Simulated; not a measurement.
# Zn4Br8, a composed functional: a self-consistent calculation at fixed positions

Program: an electronic-structure code (development build), plane waves with its own PAW datasets. The cell is strained, with displaced atoms. It was generated, and needn't be a real material.

## Input

Lengths are in Å, energies in eV and positions fractional. Keys for the starting density, mixing and convergence are left out.

```yaml
crystal:
  lattice:
    - [5.848667, 3.379609, 0.002717]
    - [-3.89782, 6.756981, -0.001213]
    - [0.002324, -2.252098, 6.213191]
  atoms:
    - { symbol: Zn, position: [0.017633, 0.971448, 0.019308] }
    - { symbol: Zn, position: [0.017294, 0.525995, 0.945776] }
    - { symbol: Zn, position: [0.546645, 0.27694, 0.005495] }
    - { symbol: Zn, position: [0.488635, 0.726638, 0.933644] }
    - { symbol: Br, position: [0.13138, 0.190709, 0.753968] }
    - { symbol: Br, position: [0.124224, 0.727303, 0.685287] }
    - { symbol: Br, position: [0.641632, 0.398989, 0.695641] }
    - { symbol: Br, position: [0.675217, 0.940229, 0.731081] }
    - { symbol: Br, position: [0.375277, 0.100887, 0.250584] }
    - { symbol: Br, position: [0.337579, 0.578551, 0.241986] }
    - { symbol: Br, position: [0.867749, 0.30686, 0.274819] }
    - { symbol: Br, position: [0.881677, 0.839803, 0.229244] }
kpoints:
  mp_grid: { grid: [3, 3, 3], shift: [0.0, 0.0, 0.0] }
magnetization:
  spin_polarized: false
scf:
  occupations: { method: fermi_dirac, width: 0.0573 }
  lower_state_search: "off"
hamiltonian:
  pseudopotentials: { kind: paw }
  xc: { exchange: r2scan, correlation: pbesol }
basis:
  ecutwfc: 500
```

## Result

- Free energy: -35724.2929 eV per cell, -2977.0244 eV per atom (its zero depends on the PAW datasets)
- Energy extrapolated to zero smearing: -35724.2929 eV per cell
- Valence electrons: 104
- k-points at the start of the run: 14
- Spin: not polarised

Electrons near each atom are the smooth valence density's integral over a sphere (radii in Å: Zn 1.40, Br 1.40). The spheres may overlap, only waves up to 11 Å⁻¹ are summed, and the values aren't ionic charges.

| Atom | Electrons |
|---|---|
| Zn 1 | 11.06 |
| Zn 2 | 10.72 |
| Zn 3 | 10.77 |
| Zn 4 | 10.61 |
| Br 5 | 6.06 |
| Br 6 | 6.06 |
| Br 7 | 6.03 |
| Br 8 | 6.07 |
| Br 9 | 6.08 |
| Br 10 | 6.05 |
| Br 11 | 6.10 |
| Br 12 | 6.15 |

Long-wave Fourier components of the smooth valence density, as its integral over the cell times exp(-iG·r), in electrons:

| h k l | d, Å | Re | Im |
|---|---|---|---|
| 0 1 0 | 7.442 | -0.59 | 1.32 |
| 1 0 0 | 6.648 | 3.25 | 0.46 |
| 0 0 1 | 6.213 | 36.5 | 5.45 |
| 0 1 -1 | 5.680 | 3.91 | 6.34 |
| 1 -1 0 | 5.092 | -0.77 | -3.98 |
| 1 0 -1 | 5.004 | 1.83 | 0.20 |
| 1 1 0 | 4.833 | 9.52 | 6.28 |
| 1 1 -1 | 4.605 | 0.43 | 6.22 |
| 0 1 1 | 4.191 | -5.59 | -1.07 |
| 1 0 1 | 4.184 | -0.69 | -1.63 |
| 1 -1 1 | 4.079 | -1.03 | -5.07 |
| 1 -1 -1 | 3.812 | 5.33 | 0.70 |
| 0 2 -1 | 3.722 | 1.97 | 2.36 |
| 0 2 0 | 3.721 | -4.08 | 2.48 |

This state isn't known to be the ground state.
